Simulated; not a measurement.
# KS2As, a composed functional: a self-consistent calculation at fixed positions

Program: an electronic-structure code (development build), plane waves with its own PAW datasets. The cell is a known structure type with other elements put in, at an estimated volume. It was generated, and needn't be a real material.

## Input

Lengths are in Å, energies in eV and positions fractional. Keys for the starting density, mixing and convergence are left out.

```yaml
crystal:
  lattice:
    - [3.577371, 0.0, 0.0]
    - [-1.788685, 3.0981, 0.0]
    - [-1.788685, 1.0327, 8.321208]
  atoms:
    - { symbol: K, position: [0.5, 0.5, 0.5] }
    - { symbol: S, position: [0.264, 0.736, 0.792] }
    - { symbol: S, position: [0.736, 0.264, 0.208] }
    - { symbol: As, position: [0.0, 0.0, 0.0] }
kpoints:
  mp_grid: { grid: [6, 6, 2], shift: [0.0, 0.0, 0.0] }
magnetization:
  spin_polarized: false
scf:
  occupations: { method: fermi_dirac, width: 0.0572 }
  lower_state_search: "off"
hamiltonian:
  pseudopotentials: { kind: paw }
  xc: { exchange: r2scan, correlation: pbesol }
basis:
  ecutwfc: 500
```

## Result

- Free energy: -8234.6370 eV per cell, -2058.6592 eV per atom (its zero depends on the PAW datasets)
- Energy extrapolated to zero smearing: -8234.6370 eV per cell
- Valence electrons: 36
- k-points at the start of the run: 26
- Spin: not polarised

Electrons near each atom are the smooth valence density's integral over a sphere (radii in Å: K 1.40, S 1.32, As 1.40). The spheres may overlap, only waves up to 11 Å⁻¹ are summed, and the values aren't ionic charges.

| Atom | Electrons |
|---|---|
| K 1 | 7.86 |
| S 2 | 5.24 |
| S 3 | 5.24 |
| As 4 | 13.55 |

Long-wave Fourier components of the smooth valence density, as the integral over the cell of the density times exp(-iG·r), in electrons:

| h k l | d, Å | Re | Im |
|---|---|---|---|
| 0 0 1 | 8.321 | 8.80 | 0.00 |
| 0 0 2 | 4.161 | 10.9 | 0.00 |
| 0 1 0 | 3.075 | 4.40 | 0.00 |
| 1 0 0 | 3.075 | 4.40 | 0.00 |
| 1 -1 -1 | 3.075 | 4.40 | 0.00 |
| 0 1 1 | 3.007 | 9.78 | 0.00 |
| 1 0 -1 | 3.007 | 9.78 | 0.00 |
| 1 -1 0 | 3.007 | 9.78 | 0.00 |
| 0 1 -1 | 2.775 | 18.4 | 0.00 |
| 1 0 1 | 2.775 | 18.4 | 0.00 |
| 1 -1 -2 | 2.775 | 18.4 | 0.00 |
| 0 0 3 | 2.774 | 1.59 | 0.00 |
| 0 1 2 | 2.632 | 2.94 | 0.00 |
| 1 0 -2 | 2.632 | 2.94 | 0.00 |

This state isn't known to be the ground state.
